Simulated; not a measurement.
# Ba2CaWO6, r2SCAN: a self-consistent calculation at fixed positions

Program: an electronic-structure code (development build), plane waves with its own PAW datasets. The cell is a slab in vacuum. It was generated, and needn't be a real material.

## Input

Lengths are in Å, energies in eV and positions fractional. Keys for the starting density, mixing and convergence are left out.

```yaml
crystal:
  lattice:
    - [6.023276, 0.0, 0.0]
    - [0.012852, -5.99675, 0.0]
    - [0.0, 0.0, 19.374884]
  atoms:
    - { symbol: Ba, position: [0.607735, 0.112424, 0.54992558] }
    - { symbol: Ba, position: [0.087345, 0.611337, 0.55718982] }
    - { symbol: Ca, position: [0.123807, 0.114668, 0.44298259] }
    - { symbol: W, position: [0.614236, 0.619035, 0.43961422] }
    - { symbol: O, position: [0.629838, 0.612469, 0.54290901] }
    - { symbol: O, position: [0.10933, 0.112212, 0.5612877] }
    - { symbol: O, position: [0.373553, 0.38802, 0.4387123] }
    - { symbol: O, position: [0.830574, 0.371267, 0.43919479] }
    - { symbol: O, position: [0.843931, 0.830101, 0.44142321] }
    - { symbol: O, position: [0.397679, 0.846026, 0.4412849] }
kpoints:
  mp_grid: { grid: [3, 3, 1], shift: [0.5, 0.0, 0.0] }
magnetization:
  spin_polarized: false
scf:
  occupations: { method: fermi_dirac, width: 0.0616 }
  lower_state_search: "off"
hamiltonian:
  pseudopotentials: { kind: paw }
  xc: r2scan
efield:
  axis: 3
  dipole_correction: true
  amplitude: 0.081
basis:
  ecutwfc: 500
```

## Result

- Free energy: -27568.1167 eV per cell, -2756.8117 eV per atom (its zero depends on the PAW datasets)
- Energy extrapolated to zero smearing: -27568.1167 eV per cell
- Valence electrons: 80
- k-points at the start of the run: 5
- Spin: not polarised

Electrons near each atom are the smooth valence density's integral over a sphere (radii in Å: Ba 1.40, Ca 1.40, W 1.40, O 0.95). The spheres may overlap, only waves up to 11 Å⁻¹ are summed, and the values aren't ionic charges.

| Atom | Electrons |
|---|---|
| Ba 1 | 7.29 |
| Ba 2 | 7.29 |
| Ca 3 | 8.61 |
| W 4 | 12.95 |
| O 5 | 5.64 |
| O 6 | 5.54 |
| O 7 | 5.66 |
| O 8 | 5.66 |
| O 9 | 5.71 |
| O 10 | 5.72 |

Long-wave Fourier components of the smooth valence density, as the integral over the cell of the density times exp(-iG·r), in electrons:

| h k l | d, Å | Re | Im |
|---|---|---|---|
| 0 0 1 | 19.375 | -73.9 | -7.22 |
| 0 0 2 | 9.687 | 57.0 | 13.1 |
| 0 0 3 | 6.458 | -33.5 | -16.6 |
| 1 0 0 | 6.023 | -4.07 | 5.04 |
| 0 1 0 | 5.997 | -4.28 | 3.84 |
| 1 0 1 | 5.752 | 5.71 | -1.66 |
| 1 0 -1 | 5.752 | 2.15 | -8.00 |
| 0 1 1 | 5.729 | 5.70 | -1.42 |
| 0 1 -1 | 5.729 | 2.20 | -5.83 |
| 1 0 2 | 5.115 | -6.53 | -1.23 |
| 1 0 -2 | 5.115 | -0.54 | 9.68 |
| 0 1 2 | 5.099 | -6.11 | -0.75 |
| 0 1 -2 | 5.099 | 0.04 | 6.84 |
| 0 0 4 | 4.844 | 8.69 | 17.2 |

This state isn't known to be the ground state.
